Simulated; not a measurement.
# Al2PtSr2Sb2O6, PBE: a self-consistent calculation at fixed positions

Program: an electronic-structure code (development build), plane waves with its own PAW datasets. The cell is a stack of two films. It was generated, and needn't be a real material.

## Input

Lengths are in Å, energies in eV and positions fractional. Keys for the starting density, mixing and convergence are left out.

```yaml
crystal:
  lattice:
    - [4.951369, 0.012517, 0.012492]
    - [2.486523, 4.335561, 0.031615]
    - [0.024714, 0.057954, 10.048699]
  atoms:
    - { symbol: Al, position: [0.717761, 0.295676, 0.310142] }
    - { symbol: Al, position: [0.059694, 0.619913, 0.130426] }
    - { symbol: Pt, position: [0.698852, 0.298661, 0.035713] }
    - { symbol: Sr, position: [0.38231, 0.976055, 0.212459] }
    - { symbol: Sr, position: [0.044537, 0.459096, 0.891319] }
    - { symbol: Sb, position: [0.390876, 0.805227, 0.59667] }
    - { symbol: Sb, position: [0.730605, 0.133256, 0.593287] }
    - { symbol: O, position: [0.436115, 0.087327, 0.471549] }
    - { symbol: O, position: [0.042135, 0.852548, 0.474167] }
    - { symbol: O, position: [0.664387, 0.467309, 0.467378] }
    - { symbol: O, position: [0.061432, 0.079925, 0.708474] }
    - { symbol: O, position: [0.693815, 0.848569, 0.71043] }
    - { symbol: O, position: [0.446315, 0.438336, 0.709788] }
kpoints:
  mp_grid: { grid: [4, 4, 2], shift: [0.0, 0.5, 0.5] }
magnetization:
  spin_polarized: false
scf:
  occupations: { method: cold, width: 0.2746 }
  lower_state_search: "off"
hamiltonian:
  pseudopotentials: { kind: paw }
  xc: pbe
basis:
  ecutwfc: 420
```

## Result

- Free energy: -37055.6853 eV per cell, -2850.4373 eV per atom (its zero depends on the PAW datasets)
- Energy extrapolated to zero smearing: -37055.6715 eV per cell
- Valence electrons: 110
- k-points at the start of the run: 16
- Spin: not polarised

Electrons near each atom are the smooth valence density's integral over a sphere (radii in Å: Al 1.40, Pt 1.40, Sr 1.40, Sb 1.40, O 0.95). The spheres may overlap, only waves up to 11 Å⁻¹ are summed, and the values aren't ionic charges.

| Atom | Electrons |
|---|---|
| Al 1 | 2.51 |
| Al 2 | 2.02 |
| Pt 3 | 16.92 |
| Sr 4 | 8.19 |
| Sr 5 | 8.21 |
| Sb 6 | 14.09 |
| Sb 7 | 14.60 |
| O 8 | 5.76 |
| O 9 | 5.76 |
| O 10 | 5.88 |
| O 11 | 5.85 |
| O 12 | 5.80 |
| O 13 | 5.78 |

Long-wave Fourier components of the smooth valence density, as its integral over the cell times exp(-iG·r), in electrons:

| h k l | d, Å | Re | Im |
|---|---|---|---|
| 0 0 1 | 10.048 | -18.1 | 18.4 |
| 0 0 2 | 5.024 | 16.9 | -27.5 |
| 0 1 0 | 4.329 | 10.9 | -12.1 |
| 1 1 0 | 4.307 | 19.6 | -4.56 |
| 1 0 0 | 4.289 | -16.0 | 14.1 |
| 0 1 1 | 3.993 | -22.2 | -14.0 |
| 1 1 1 | 3.974 | -8.24 | 4.74 |
| 0 1 -1 | 3.959 | -17.0 | -15.1 |
| 1 0 -1 | 3.947 | 12.7 | 3.29 |
| 1 1 -1 | 3.945 | -1.13 | -2.60 |
| 1 0 1 | 3.942 | 8.31 | 6.89 |
| 0 0 3 | 3.349 | 5.24 | 1.69 |
| 0 1 2 | 3.299 | -5.69 | -24.5 |
| 1 1 2 | 3.287 | 13.3 | -13.8 |

This state isn't known to be the ground state.
